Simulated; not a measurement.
# As2SrRu2, PBE: a self-consistent calculation at fixed positions

Program: an electronic-structure code (development build), plane waves with its own PAW datasets. The cell is a known structure type with other elements put in, then strained and with its atoms displaced. It was generated, and needn't be a real material.

## Input

Lengths are in Å, energies in eV and positions fractional. Keys for the starting density, mixing and convergence are left out.

```yaml
crystal:
  lattice:
    - [-0.004248, 4.094449, 0.014315]
    - [4.087272, -0.004248, -0.003617]
    - [2.046505, 2.025339, -5.618413]
  atoms:
    - { symbol: As, position: [0.402798, 0.371653, 0.222539] }
    - { symbol: As, position: [0.691712, 0.596944, 0.726725] }
    - { symbol: Sr, position: [0.973005, 0.997913, 0.999648] }
    - { symbol: Ru, position: [0.744022, 0.256233, 0.51859] }
    - { symbol: Ru, position: [0.237709, 0.742239, 0.488742] }
kpoints:
  mp_grid: { grid: [5, 5, 3], shift: [0.0, 0.0, 0.5] }
magnetization:
  spin_polarized: false
scf:
  occupations: { method: fermi_dirac }
  lower_state_search: "off"
hamiltonian:
  pseudopotentials: { kind: paw }
  xc: pbe
basis:
  ecutwfc: 420
```

## Result

- Free energy: -25015.6104 eV per cell, -5003.1221 eV per atom (its zero depends on the PAW datasets)
- Energy extrapolated to zero smearing: -25015.5626 eV per cell
- Valence electrons: 72
- k-points at the start of the run: 38
- Spin: not polarised

Electrons near each atom are the smooth valence density's integral over a sphere (radii in Å: As 1.40, Sr 1.40, Ru 1.40). The spheres may overlap, only waves up to 11 Å⁻¹ are summed, and the values aren't ionic charges.

| Atom | Electrons |
|---|---|
| As 1 | 14.27 |
| As 2 | 14.84 |
| Sr 3 | 8.14 |
| Ru 4 | 15.40 |
| Ru 5 | 15.38 |

Long-wave Fourier components of the smooth valence density, as its integral over the cell times exp(-iG·r), in electrons:

| h k l | d, Å | Re | Im |
|---|---|---|---|
| 0 0 1 | 5.624 | -19.4 | 0.71 |
| 1 0 0 | 3.856 | -7.21 | 5.20 |
| 0 1 1 | 3.844 | -5.49 | -3.84 |
| 0 1 0 | 3.839 | -12.5 | -1.66 |
| 1 0 1 | 3.839 | -15.0 | 3.46 |
| 1 -1 0 | 2.896 | 3.41 | -7.79 |
| 1 1 1 | 2.890 | 5.46 | -0.68 |
| 0 0 2 | 2.812 | 3.63 | -6.93 |
| 1 0 -1 | 2.775 | 18.7 | -5.73 |
| 0 1 2 | 2.765 | 12.9 | 5.98 |
| 0 1 -1 | 2.760 | 15.4 | -0.73 |
| 1 0 2 | 2.755 | 19.0 | 1.03 |
| 1 -1 -1 | 2.581 | 17.3 | 3.66 |
| 1 1 0 | 2.574 | 19.4 | 1.87 |

This state isn't known to be the ground state.
